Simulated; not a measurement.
# Zr4Ga6, a composed functional: a self-consistent calculation at fixed positions

Program: an electronic-structure code (development build), plane waves with its own PAW datasets. The cell is strained, with displaced atoms. It was generated, and needn't be a real material.

## Input

Lengths are in Å, energies in eV and positions fractional. Keys for the starting density, mixing and convergence are left out.

```yaml
crystal:
  lattice:
    - [-4.696399, 0.012293, 2.714072]
    - [4.691501, -0.042423, 2.705657]
    - [-0.042295, 6.801133, 2.672168]
  atoms:
    - { symbol: Zr, position: [0.777709, 0.140706, 0.100829] }
    - { symbol: Zr, position: [0.249561, 0.895528, 0.866656] }
    - { symbol: Zr, position: [0.883342, 0.017703, 0.603547] }
    - { symbol: Zr, position: [0.62103, 0.47253, 0.382056] }
    - { symbol: Ga, position: [0.50098, 0.521303, 0.004324] }
    - { symbol: Ga, position: [0.266109, 0.733909, 0.505628] }
    - { symbol: Ga, position: [0.174799, 0.564546, 0.232543] }
    - { symbol: Ga, position: [0.798607, 0.434473, 0.768265] }
    - { symbol: Ga, position: [0.300739, 0.451766, 0.743191] }
    - { symbol: Ga, position: [0.174035, 0.061858, 0.256261] }
kpoints:
  mp_grid: { grid: [2, 2, 2], shift: [0, 0, 0] }
magnetization:
  spin_polarized: false
scf:
  occupations: { method: fermi_dirac }
hamiltonian:
  pseudopotentials: { kind: paw }
  xc:
    exchange: pbe
    correlation: pbe
    exx: { coeff: 0.44, omega: 0.308 }
basis:
  ecutwfc: 420
```

## Result

The hybrid ran on the mesh above. Its free energy and density were then corrected to a 4×4×3 mesh, by adding the change that a PBE run showed between the two meshes.

- Free energy: -39459.1922 eV per cell, -3945.9192 eV per atom (its zero depends on the PAW datasets)
- Valence electrons: 126
- k-points at the start of the run: 8
- Spin: not polarised

Electrons near each atom are the smooth valence density's integral over a sphere (radii in Å: Zr 1.40, Ga 1.40). The spheres may overlap, only waves up to 11 Å⁻¹ are summed, and the values aren't ionic charges.

| Atom | Electrons |
|---|---|
| Zr 1 | 10.02 |
| Zr 2 | 9.98 |
| Zr 3 | 9.97 |
| Zr 4 | 9.96 |
| Ga 5 | 12.52 |
| Ga 6 | 12.51 |
| Ga 7 | 12.60 |
| Ga 8 | 12.61 |
| Ga 9 | 12.68 |
| Ga 10 | 12.54 |

Long-wave Fourier components of the smooth valence density, as its integral over the cell times exp(-iG·r), in electrons:

| h k l | d, Å | Re | Im |
|---|---|---|---|
| 0 0 1 | 6.816 | 1.10 | 0.93 |
| 1 -1 0 | 4.694 | -0.79 | 3.35 |
| 0 1 0 | 4.456 | -19.8 | 1.00 |
| 1 0 0 | 4.446 | -0.48 | -18.6 |
| 1 0 1 | 4.436 | -15.2 | 1.35 |
| 0 1 1 | 4.414 | -4.33 | -16.5 |
| 1 -1 1 | 3.887 | 3.04 | -2.26 |
| 1 -1 -1 | 3.845 | 4.07 | 1.42 |
| 0 0 2 | 3.408 | -15.3 | -0.68 |
| 0 1 -1 | 3.289 | -4.40 | 0.11 |
| 1 0 -1 | 3.272 | 0.35 | 7.78 |
| 1 0 2 | 3.260 | -10.3 | 2.21 |
| 0 1 2 | 3.238 | 3.04 | 5.81 |
| 1 -1 2 | 2.773 | 21.0 | 4.93 |

This state isn't known to be the ground state.
